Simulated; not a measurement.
# Cu2Br2, a composed functional: a self-consistent calculation at fixed positions

Program: an electronic-structure code (development build), plane waves with its own PAW datasets. The cell is strained, with displaced atoms. It was generated, and needn't be a real material.

## Input

Lengths are in Å, energies in eV and positions fractional. Keys for the starting density, mixing and convergence are left out.

```yaml
crystal:
  lattice:
    - [-2.914199, 0.006294, 2.96594]
    - [2.922641, -0.024778, 2.974383]
    - [-0.031072, 5.894539, -0.018484]
  atoms:
    - { symbol: Cu, position: [0.955716, 0.000651, 0.989533], spin: 1.0 }
    - { symbol: Cu, position: [0.523429, 0.518075, 0.51734], spin: 1.0 }
    - { symbol: Br, position: [0.971836, 0.536175, 0.250119] }
    - { symbol: Br, position: [0.530397, 0.031987, 0.733609] }
kpoints:
  mp_grid: { grid: [3, 3, 2], shift: [0, 0, 0] }
magnetization:
  spin_polarized: true
scf:
  occupations: { method: fermi_dirac }
hamiltonian:
  pseudopotentials: { kind: paw }
  xc: { exchange: pbesol, correlation: pbesol, exx: { coeff: 0.412 } }
basis:
  ecutwfc: 420
```

## Result

The hybrid ran on the mesh above. Its free energy and density were then corrected to a 4×4×3 mesh, by adding the change that a PBEsol run showed between the two meshes.

- Free energy: -18734.0817 eV per cell, -4683.5204 eV per atom (its zero depends on the PAW datasets)
- Valence electrons: 52
- k-points at the start of the run: 10
- Spin: collinear, with every site's spin moment under 0.01 μB

Electrons near each atom are the smooth valence density's integral over a sphere (radii in Å: Cu 1.40, Br 1.40). The spheres may overlap, only waves up to 11 Å⁻¹ are summed, and the values aren't ionic charges.

| Atom | Electrons |
|---|---|
| Cu 1 | 18.35 |
| Cu 2 | 18.41 |
| Br 3 | 6.17 |
| Br 4 | 6.22 |

Long-wave Fourier components of the smooth valence density, as the integral over the cell of the density times exp(-iG·r), in electrons:

| h k l | d, Å | Re | Im |
|---|---|---|---|
| 0 0 1 | 5.894 | -0.52 | 3.00 |
| 0 1 0 | 4.169 | 0.11 | 1.91 |
| 1 0 0 | 4.157 | -0.43 | 8.57 |
| 0 1 -1 | 3.423 | 29.0 | -7.97 |
| 1 0 1 | 3.402 | 29.7 | -5.64 |
| 1 0 -1 | 3.392 | 30.8 | 9.43 |
| 0 1 1 | 3.385 | 31.5 | 4.41 |
| 1 1 0 | 2.970 | 22.8 | 1.42 |
| 0 0 2 | 2.947 | 23.2 | -1.80 |
| 1 -1 0 | 2.918 | 23.2 | 2.46 |
| 1 1 -1 | 2.659 | 0.78 | 4.73 |
| 1 1 1 | 2.646 | -0.37 | 9.73 |
| 1 -1 1 | 2.626 | -1.29 | 6.53 |
| 1 -1 -1 | 2.604 | 0.73 | 2.09 |

This state isn't known to be the ground state.
